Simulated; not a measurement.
# SeBeO4, r2SCAN: a self-consistent calculation at fixed positions

Program: an electronic-structure code (development build), plane waves with its own PAW datasets. The cell is a known structure type with other elements put in, then strained and with its atoms displaced. It was generated, and needn't be a real material.

## Input

Lengths are in Å, energies in eV and positions fractional. Keys for the starting density, mixing and convergence are left out.

```yaml
crystal:
  lattice:
    - [0.026566, 4.497572, 0.014167]
    - [4.500093, 0.026566, -0.057547]
    - [2.307547, 2.251184, -3.44387]
  atoms:
    - { symbol: Se, position: [0.000327, 1.3e-05, 0.005423] }
    - { symbol: Be, position: [0.755113, 0.246827, 0.49762] }
    - { symbol: O, position: [0.362274, 0.00305, 0.74243] }
    - { symbol: O, position: [0.989801, 0.097242, 0.275255] }
    - { symbol: O, position: [0.891294, 0.251737, 0.739642] }
    - { symbol: O, position: [0.737965, 0.632729, 0.266759] }
kpoints:
  mp_grid: { grid: [5, 5, 5], shift: [0.0, 0.5, 0.5] }
magnetization:
  spin_polarized: false
scf:
  occupations: { method: fermi_dirac }
  lower_state_search: "off"
hamiltonian:
  pseudopotentials: { kind: paw }
  xc: r2scan
basis:
  ecutwfc: 500
```

## Result

- Free energy: -7841.6054 eV per cell, -1306.9342 eV per atom (its zero depends on the PAW datasets)
- Energy extrapolated to zero smearing: -7841.6054 eV per cell
- Valence electrons: 42
- k-points at the start of the run: 63
- Spin: not polarised

Electrons near each atom are the smooth valence density's integral over a sphere (radii in Å: Se 1.40, Be 1.31, O 0.95). The spheres may overlap, only waves up to 11 Å⁻¹ are summed, and the values aren't ionic charges.

| Atom | Electrons |
|---|---|
| Se 1 | 20.98 |
| Be 2 | 5.73 |
| O 3 | 6.18 |
| O 4 | 6.15 |
| O 5 | 6.20 |
| O 6 | 6.19 |

Long-wave Fourier components of the smooth valence density, as its integral over the cell times exp(-iG·r), in electrons:

| h k l | d, Å | Re | Im |
|---|---|---|---|
| 0 1 1 | 3.804 | 17.3 | 5.09 |
| 1 0 0 | 3.770 | 17.1 | 5.46 |
| 1 0 1 | 3.747 | 16.8 | -5.73 |
| 0 1 0 | 3.715 | 17.4 | -5.03 |
| 0 0 1 | 3.421 | 8.78 | -0.31 |
| 1 1 1 | 3.200 | 11.4 | -0.16 |
| 1 -1 0 | 3.162 | 11.6 | 0.03 |
| 1 1 2 | 2.353 | 9.26 | 10.1 |
| 1 -1 -1 | 2.349 | 8.54 | 10.7 |
| 1 1 0 | 2.321 | 9.48 | -10.4 |
| 1 -1 1 | 2.296 | 8.48 | -10.9 |
| 0 2 1 | 2.249 | 1.97 | -0.23 |
| 2 0 1 | 2.249 | 1.56 | -0.57 |
| 0 1 2 | 2.056 | 4.03 | 2.18 |

This state isn't known to be the ground state.
